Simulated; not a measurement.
# Ta2I4O2, r2SCAN: a self-consistent calculation at fixed positions

Program: an electronic-structure code (development build), plane waves with its own PAW datasets. The cell is strained, with displaced atoms. It was generated, and needn't be a real material. It carries a charge of -1 e.

## Input

Lengths are in Å, energies in eV and positions fractional. Keys for the starting density, mixing and convergence are left out.

```yaml
crystal:
  lattice:
    - [0.003773, 3.895053, -0.016703]
    - [7.694942, -1.940051, 0.061606]
    - [1.9367, 0.033066, -7.230119]
  atoms:
    - { symbol: Ta, position: [0.023098, 0.033939, 0.684755] }
    - { symbol: Ta, position: [0.018611, 0.003387, 0.258354] }
    - { symbol: I, position: [0.156662, 0.282256, 0.924875] }
    - { symbol: I, position: [0.885722, 0.741924, 0.081853] }
    - { symbol: I, position: [0.174435, 0.317232, 0.434074] }
    - { symbol: I, position: [0.867918, 0.691791, 0.571858] }
    - { symbol: O, position: [0.515051, 0.984286, 0.715238] }
    - { symbol: O, position: [0.513003, 0.006375, 0.301491] }
kpoints:
  mp_grid: { grid: [5, 3, 3], shift: [0.5, 0.0, 0.0] }
magnetization:
  spin_polarized: false
scf:
  occupations: { method: fermi_dirac, width: 0.0316 }
  lower_state_search: "off"
hamiltonian:
  pseudopotentials: { kind: paw }
  xc: r2scan
total_charge: -1
basis:
  ecutwfc: 500
```

## Result

- Free energy: -51133.3055 eV per cell, -6391.6632 eV per atom (its zero depends on the PAW datasets)
- Energy extrapolated to zero smearing: -51133.2969 eV per cell
- Valence electrons: 107
- k-points at the start of the run: 23
- Spin: not polarised

Electrons near each atom are the smooth valence density's integral over a sphere (radii in Å: Ta 1.40, I 1.40, O 0.95). The spheres may overlap, only waves up to 11 Å⁻¹ are summed, and the values aren't ionic charges.

| Atom | Electrons |
|---|---|
| Ta 1 | 11.45 |
| Ta 2 | 11.39 |
| I 3 | 15.20 |
| I 4 | 15.24 |
| I 5 | 15.31 |
| I 6 | 15.20 |
| O 7 | 5.76 |
| O 8 | 5.77 |

Long-wave Fourier components of the smooth valence density, as the integral over the cell of the density times exp(-iG·r), in electrons:

| h k l | d, Å | Re | Im |
|---|---|---|---|
| 0 1 0 | 7.449 | 18.3 | -1.57 |
| 0 0 1 | 7.243 | -9.04 | -0.80 |
| 0 1 1 | 6.004 | 2.64 | -1.12 |
| 0 1 -1 | 4.641 | -3.81 | 2.22 |
| 1 -1 0 | 3.769 | 34.8 | -1.29 |
| 1 0 0 | 3.768 | 35.2 | -5.13 |
| 0 2 0 | 3.724 | -14.4 | 1.24 |
| 0 2 1 | 3.715 | -5.17 | 2.38 |
| 0 1 2 | 3.637 | 6.06 | -5.61 |
| 0 0 2 | 3.622 | 6.59 | -5.15 |
| 1 0 1 | 3.446 | 0.85 | -0.85 |
| 1 -1 -1 | 3.422 | 3.28 | 1.10 |
| 1 -1 1 | 3.270 | -0.65 | -1.13 |
| 1 0 -1 | 3.248 | 0.28 | 0.92 |

This state isn't known to be the ground state.
